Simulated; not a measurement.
# V4Be2O6, PBE +U: a self-consistent calculation at fixed positions

Program: an electronic-structure code (development build), plane waves with its own PAW datasets. The cell is a known structure type with other elements put in, at an estimated volume. It was generated, and needn't be a real material.

## Input

Lengths are in Å, energies in eV and positions fractional. Keys for the starting density, mixing and convergence are left out.

```yaml
crystal:
  lattice:
    - [2.61401378, 4.52760261, 0.0]
    - [-2.61401378, 4.52760261, 0.0]
    - [-2.61401378, 1.50919822, 5.38814805]
  atoms:
    - { symbol: V, position: [0.0, 0.5, 0.0] }
    - { symbol: V, position: [0.5, 0.0, 0.0] }
    - { symbol: V, position: [0.5, 0.5, 0.0] }
    - { symbol: V, position: [0.0, 0.0, 0.0] }
    - { symbol: Be, position: [0.1686, 0.6628, 0.5058] }
    - { symbol: Be, position: [0.8314, 0.3372, 0.4942] }
    - { symbol: O, position: [0.1224, 0.7552, 0.8497] }
    - { symbol: O, position: [0.1224, 0.2727, 0.8497] }
    - { symbol: O, position: [0.6049, 0.2727, 0.8497] }
    - { symbol: O, position: [0.8776, 0.2448, 0.1503] }
    - { symbol: O, position: [0.3951, 0.7273, 0.1503] }
    - { symbol: O, position: [0.8776, 0.7273, 0.1503] }
kpoints:
  mp_grid: { grid: [4, 5, 4], shift: [0.0, 0.5, 0.5] }
magnetization:
  spin_polarized: true
scf:
  occupations: { method: gaussian, width: 0.0195 }
hamiltonian:
  pseudopotentials: { kind: paw }
  xc: pbe
  hubbard:
    projectors: all-electron-ortho-atomic
    sites: [{ species: V, l: d, u_eff: 6.2 }]
basis:
  ecutwfc: 420
```

## Result

- Free energy: -15203.4039 eV per cell, -1266.9503 eV per atom (its zero depends on the PAW datasets)
- Energy extrapolated to zero smearing: -15203.4036 eV per cell
- Valence electrons: 92
- k-points at the start of the run: 40 (the crystal's symmetry wasn't imposed)
- Spin: collinear
- Total spin moment of the cell: about 4.7 μB

Electrons near each atom are the smooth valence density's integral over a sphere (radii in Å: V 1.40, Be 1.31, O 0.95). The spheres may overlap, only waves up to 11 Å⁻¹ are summed, and the values aren't ionic charges. The spin moments are the program's own, from other spheres that don't overlap.

| Atom | Electrons | Spin moment, μB |
|---|---|---|
| V 1 | 15.69 | -0.88 |
| V 2 | 15.74 | 1.37 |
| V 3 | 15.74 | 1.36 |
| V 4 | 16.11 | 1.29 |
| Be 5 | 1.17 | -0.08 |
| Be 6 | 1.17 | -0.08 |
| O 7 | 6.18 | 0.00 |
| O 8 | 6.18 | 0.00 |
| O 9 | 6.18 | -0.04 |
| O 10 | 6.18 | 0.00 |
| O 11 | 6.18 | -0.04 |
| O 12 | 6.18 | 0.00 |

Long-wave Fourier components of the smooth valence density, as its integral over the cell times exp(-iG·r), in electrons:

| h k l | d, Å | Re | Im |
|---|---|---|---|
| 0 0 1 | 5.388 | 61.0 | 0.00 |
| 0 1 1 | 4.360 | 7.64 | 0.00 |
| 1 0 0 | 4.360 | 7.55 | 0.00 |
| 1 1 0 | 4.360 | 7.64 | 0.00 |
| 0 1 0 | 3.950 | -3.32 | 0.00 |
| 1 0 -1 | 3.950 | -3.41 | 0.00 |
| 1 1 1 | 3.950 | -3.33 | 0.00 |
| 1 1 -1 | 3.015 | 8.63 | 0.00 |
| 0 1 2 | 3.015 | 8.63 | 0.00 |
| 1 0 1 | 3.015 | 8.50 | 0.00 |
| 0 0 2 | 2.694 | 23.7 | 0.00 |
| 0 1 -1 | 2.631 | -7.44 | 0.00 |
| 1 0 -2 | 2.631 | -7.55 | 0.00 |
| 1 1 2 | 2.631 | -7.44 | 0.00 |

This state isn't known to be the ground state.
